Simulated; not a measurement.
# AmO2, a composed functional: a self-consistent calculation at fixed positions

Program: an electronic-structure code (development build), plane waves with its own PAW datasets. The cell matches entry 9008998 of the Crystallography Open Database, at 1.027 times its volume per atom.

## Input

Lengths are in Å, energies in eV and positions fractional. Keys for the starting density, mixing and convergence are left out.

```yaml
crystal:
  lattice:
    - [0.0, 2.711853, 2.711853]
    - [2.711853, 0.0, 2.711853]
    - [2.711853, 2.711853, 0.0]
  atoms:
    - { symbol: Am, position: [0.0, 0.0, 0.0], spin: 6.0 }
    - { symbol: O, position: [0.25, 0.25, 0.25] }
    - { symbol: O, position: [0.75, 0.75, 0.75] }
kpoints:
  mp_grid: { grid: [4, 4, 4], shift: [0, 0, 0] }
magnetization:
  spin_polarized: true
scf:
  occupations: { method: fermi_dirac }
hamiltonian:
  pseudopotentials: { kind: paw }
  xc:
    exchange: hjs_pbesol
    correlation: pbesol
    exx: { coeff: 0.183, omega: 0.204 }
basis:
  ecutwfc: 420
```

## Result

The hybrid ran on the mesh above. Its free energy and density were then corrected to a 6×6×6 mesh, by adding the change that a PBEsol run showed between the two meshes.

- Free energy: -16581.3138 eV per cell, -5527.1046 eV per atom (its zero depends on the PAW datasets)
- Valence electrons: 29
- Spin: collinear
- Total spin moment of the cell: about 5.0 μB

Electrons near each atom are the smooth valence density's integral over a sphere (radii in Å: Am 1.40, O 0.95). The spheres may overlap, only waves up to 11 Å⁻¹ are summed, and the values aren't ionic charges. The spin moments are the program's own, from other spheres that don't overlap.

| Atom | Electrons | Spin moment, μB |
|---|---|---|
| Am 1 | 14.26 | 4.78 |
| O 2 | 5.71 | -0.11 |
| O 3 | 5.71 | -0.11 |

Long-wave Fourier components of the smooth valence density, as the integral over the cell of the density times exp(-iG·r), in electrons:

| h k l | d, Å | Re | Im |
|---|---|---|---|
| 0 0 1 | 3.131 | 8.90 | 0.00 |
| 0 1 0 | 3.131 | 8.91 | 0.00 |
| 1 0 0 | 3.131 | 8.91 | 0.00 |
| 1 1 1 | 3.131 | 8.91 | 0.00 |
| 0 1 1 | 2.712 | -0.96 | 0.00 |
| 1 0 1 | 2.712 | -0.96 | 0.00 |
| 1 1 0 | 2.712 | -0.96 | 0.00 |
| 0 1 -1 | 1.918 | 9.82 | 0.00 |
| 1 0 -1 | 1.918 | 9.82 | 0.00 |
| 1 1 2 | 1.918 | 9.82 | 0.00 |
| 1 -1 0 | 1.918 | 9.78 | 0.00 |
| 1 2 1 | 1.918 | 9.78 | 0.00 |
| 2 1 1 | 1.918 | 9.78 | 0.00 |
| 0 1 2 | 1.635 | 2.69 | 0.00 |

This state isn't known to be the ground state. The atoms' spin moments are those before the correction to the finer mesh. An open f shell has many self-consistent states, and a run often ends in a higher one.
